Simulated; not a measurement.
# B2V2O6, r2SCAN: a self-consistent calculation at fixed positions

Program: an electronic-structure code (development build), plane waves with its own PAW datasets. The cell is a known structure type with other elements put in, at an estimated volume. It was generated, and needn't be a real material.

## Input

Lengths are in Å, energies in eV and positions fractional. Keys for the starting density, mixing and convergence are left out.

```yaml
crystal:
  lattice:
    - [2.349752, 4.069886, 0.0]
    - [-2.349752, 4.069886, 0.0]
    - [0.0, -2.713257, 4.907761]
  atoms:
    - { symbol: B, position: [0.25, 0.25, 0.75] }
    - { symbol: B, position: [0.75, 0.75, 0.25] }
    - { symbol: V, position: [0.0, 0.0, 0.0], spin: 2.0 }
    - { symbol: V, position: [0.5, 0.5, 0.5], spin: 2.0 }
    - { symbol: O, position: [0.5481, 0.9519, 0.75] }
    - { symbol: O, position: [0.25, 0.5481, 0.75] }
    - { symbol: O, position: [0.9519, 0.25, 0.75] }
    - { symbol: O, position: [0.4519, 0.0481, 0.25] }
    - { symbol: O, position: [0.75, 0.4519, 0.25] }
    - { symbol: O, position: [0.0481, 0.75, 0.25] }
kpoints:
  mp_grid: { grid: [5, 5, 4], shift: [0.0, 0.0, 0.0] }
magnetization:
  spin_polarized: true
scf:
  occupations: { method: fermi_dirac, width: 0.0213 }
hamiltonian:
  pseudopotentials: { kind: paw }
  xc: r2scan
basis:
  ecutwfc: 500
```

## Result

- Free energy: -9569.3731 eV per cell, -956.9373 eV per atom (its zero depends on the PAW datasets)
- Energy extrapolated to zero smearing: -9569.3731 eV per cell
- Valence electrons: 68
- k-points at the start of the run: 33
- Spin: collinear
- Total spin moment of the cell: about 4.0 μB

Electrons near each atom are the smooth valence density's integral over a sphere (radii in Å: B 1.15, V 1.40, O 0.95). The spheres may overlap, only waves up to 11 Å⁻¹ are summed, and the values aren't ionic charges. The spin moments are the program's own, from other spheres that don't overlap.

| Atom | Electrons | Spin moment, μB |
|---|---|---|
| B 1 | 4.99 | 0.01 |
| B 2 | 4.99 | 0.01 |
| V 3 | 12.36 | 1.62 |
| V 4 | 12.36 | 1.62 |
| O 5 | 5.91 | -0.01 |
| O 6 | 5.91 | -0.01 |
| O 7 | 5.91 | -0.01 |
| O 8 | 5.91 | -0.01 |
| O 9 | 5.91 | -0.01 |
| O 10 | 5.91 | -0.01 |

Long-wave Fourier components of the smooth valence density, as its integral over the cell times exp(-iG·r), in electrons:

| h k l | d, Å | Re | Im |
|---|---|---|---|
| 1 0 -1 | 3.562 | 11.4 | 0.00 |
| 0 1 -1 | 3.562 | 11.4 | 0.00 |
| 1 1 0 | 3.562 | 11.4 | 0.00 |
| 0 1 1 | 2.730 | 20.7 | 0.00 |
| 1 0 1 | 2.730 | 20.7 | 0.00 |
| 1 1 -2 | 2.730 | 20.7 | 0.00 |
| 0 0 2 | 2.454 | -10.7 | 0.00 |
| 1 -1 0 | 2.350 | 4.24 | 0.00 |
| 2 1 -1 | 2.350 | 4.24 | 0.00 |
| 1 2 -1 | 2.350 | 4.24 | 0.00 |
| 1 -1 1 | 2.119 | -16.4 | 0.00 |
| 1 -1 -1 | 2.119 | 16.4 | 0.00 |
| 2 1 0 | 2.119 | 16.3 | 0.00 |
| 2 1 -2 | 2.119 | -16.4 | 0.00 |

This state isn't known to be the ground state.
